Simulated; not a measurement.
# PtZnF5Cl, PBE: a self-consistent calculation at fixed positions

Program: an electronic-structure code (development build), plane waves with its own PAW datasets. The cell is a crystal's, with a point defect. It was generated, and needn't be a real material.

## Input

Lengths are in Å, energies in eV and positions fractional. Keys for the starting density, mixing and convergence are left out.

```yaml
crystal:
  lattice:
    - [5.535234, -0.053194, 0.042713]
    - [-2.813684, 4.678205, 0.019067]
    - [0.070035, -3.058095, 4.904282]
  atoms:
    - { symbol: Pt, position: [0.983936, 0.995308, 0.007699] }
    - { symbol: Zn, position: [0.49319, 0.980524, 0.492506] }
    - { symbol: F, position: [0.231012, 0.889436, 0.76557] }
    - { symbol: Cl, position: [0.896327, 0.13034, 0.751145] }
    - { symbol: F, position: [0.628987, 0.508607, 0.740542] }
    - { symbol: F, position: [0.762963, 0.130084, 0.258409] }
    - { symbol: F, position: [0.135152, 0.895167, 0.273515] }
    - { symbol: F, position: [0.362431, 0.484835, 0.25032] }
kpoints:
  mp_grid: { grid: [4, 5, 4], shift: [0.0, 0.5, 0.5] }
magnetization:
  spin_polarized: false
scf:
  occupations: { method: fermi_dirac, width: 0.0357 }
  lower_state_search: "off"
hamiltonian:
  pseudopotentials: { kind: paw }
  xc: pbe
basis:
  ecutwfc: 420
```

## Result

- Free energy: -20960.7919 eV per cell, -2620.0990 eV per atom (its zero depends on the PAW datasets)
- Energy extrapolated to zero smearing: -20960.7919 eV per cell
- Valence electrons: 72
- k-points at the start of the run: 40
- Spin: not polarised

Electrons near each atom are the smooth valence density's integral over a sphere (radii in Å: Pt 1.40, Zn 1.40, F 0.96, Cl 1.28). The spheres may overlap, only waves up to 11 Å⁻¹ are summed, and the values aren't ionic charges.

| Atom | Electrons |
|---|---|
| Pt 1 | 17.05 |
| Zn 2 | 11.19 |
| F 3 | 6.65 |
| Cl 4 | 6.47 |
| F 5 | 6.63 |
| F 6 | 6.67 |
| F 7 | 6.65 |
| F 8 | 6.64 |

Long-wave Fourier components of the smooth valence density, as its integral over the cell times exp(-iG·r), in electrons:

| h k l | d, Å | Re | Im |
|---|---|---|---|
| 0 0 1 | 4.930 | 3.28 | -2.17 |
| 1 -1 0 | 4.557 | 6.41 | -0.03 |
| 1 0 0 | 4.522 | 5.00 | -0.86 |
| 0 1 -1 | 4.414 | 5.84 | 1.24 |
| 1 -1 1 | 4.034 | 29.2 | 1.39 |
| 0 1 0 | 3.968 | 26.8 | 1.08 |
| 1 0 -1 | 3.936 | 26.0 | 1.72 |
| 1 0 1 | 2.942 | 14.9 | 0.01 |
| 1 -1 -1 | 2.922 | 10.8 | -0.16 |
| 0 1 -2 | 2.870 | 15.9 | -1.56 |
| 2 -1 0 | 2.767 | 3.90 | -0.56 |
| 1 -2 1 | 2.728 | 6.54 | 0.30 |
| 1 1 -1 | 2.682 | 2.32 | 4.41 |
| 1 -1 2 | 2.523 | 1.00 | 1.05 |

This state isn't known to be the ground state.
